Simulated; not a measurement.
# Rb3Pd2, r2SCAN with spin-orbit coupling: a self-consistent calculation at fixed positions

Program: an electronic-structure code (development build), plane waves with its own PAW datasets. The cell is a crystal's, with a point defect. It was generated, and needn't be a real material.

## Input

Lengths are in Å, energies in eV and positions fractional. Keys for the starting density, mixing and convergence are left out.

```yaml
crystal:
  lattice:
    - [-3.694885, 7.549495, 3.699262]
    - [3.735353, 0.025565, 3.688599]
    - [3.771652, 3.818498, -0.010734]
  atoms:
    - { symbol: Rb, position: [0.593647, 0.889506, 0.243507] }
    - { symbol: Rb, position: [0.374569, 0.087307, 0.771983] }
    - { symbol: Rb, position: [0.861478, 0.639375, 0.732239] }
    - { symbol: Pd, position: [0.025773, 0.071696, 0.010031] }
    - { symbol: Pd, position: [0.460632, 0.456996, 0.046819] }
kpoints:
  mp_grid: { grid: [2, 4, 4], shift: [0.5, 0.5, 0.0] }
magnetization:
  noncollinear: true
  spin_orbit: true
scf:
  occupations: { method: fermi_dirac }
hamiltonian:
  pseudopotentials: { kind: paw_fr }
  xc: r2scan
basis:
  ecutwfc: 500
```

## Result

- Free energy: -23776.1449 eV per cell, -4755.2290 eV per atom (its zero depends on the PAW datasets)
- Energy extrapolated to zero smearing: -23776.0982 eV per cell
- Valence electrons: 63
- k-points at the start of the run: 16
- Spin: spinor wavefunctions, with every site's spin moment under 0.01 μB

Electrons near each atom are the smooth valence density's integral over a sphere (radii in Å: Rb 1.40, Pd 1.40). The spheres may overlap, only waves up to 11 Å⁻¹ are summed, and the values aren't ionic charges.

| Atom | Electrons |
|---|---|
| Rb 1 | 7.51 |
| Rb 2 | 7.51 |
| Rb 3 | 7.47 |
| Pd 4 | 17.13 |
| Pd 5 | 17.26 |

Long-wave Fourier components of the smooth valence density, as its integral over the cell times exp(-iG·r), in electrons:

| h k l | d, Å | Re | Im |
|---|---|---|---|
| 1 0 0 | 8.609 | -6.79 | -2.15 |
| 1 0 1 | 4.577 | 1.35 | 1.12 |
| 0 1 1 | 4.527 | 1.68 | -11.2 |
| 0 1 0 | 4.464 | 4.84 | -5.07 |
| 0 0 1 | 4.351 | 29.2 | 0.60 |
| 1 1 1 | 4.335 | 26.2 | -11.8 |
| 2 0 0 | 4.305 | 28.1 | 8.47 |
| 1 -1 0 | 4.296 | 26.7 | -2.02 |
| 2 0 1 | 3.790 | 11.0 | -5.45 |
| 1 -1 -1 | 3.743 | 10.3 | 7.18 |
| 1 1 0 | 3.697 | 7.44 | -2.85 |
| 2 1 1 | 3.438 | -4.70 | -19.4 |
| 1 0 -1 | 3.432 | -1.68 | -12.3 |
| 2 -1 0 | 3.427 | 0.36 | -3.99 |

This state isn't known to be the ground state.
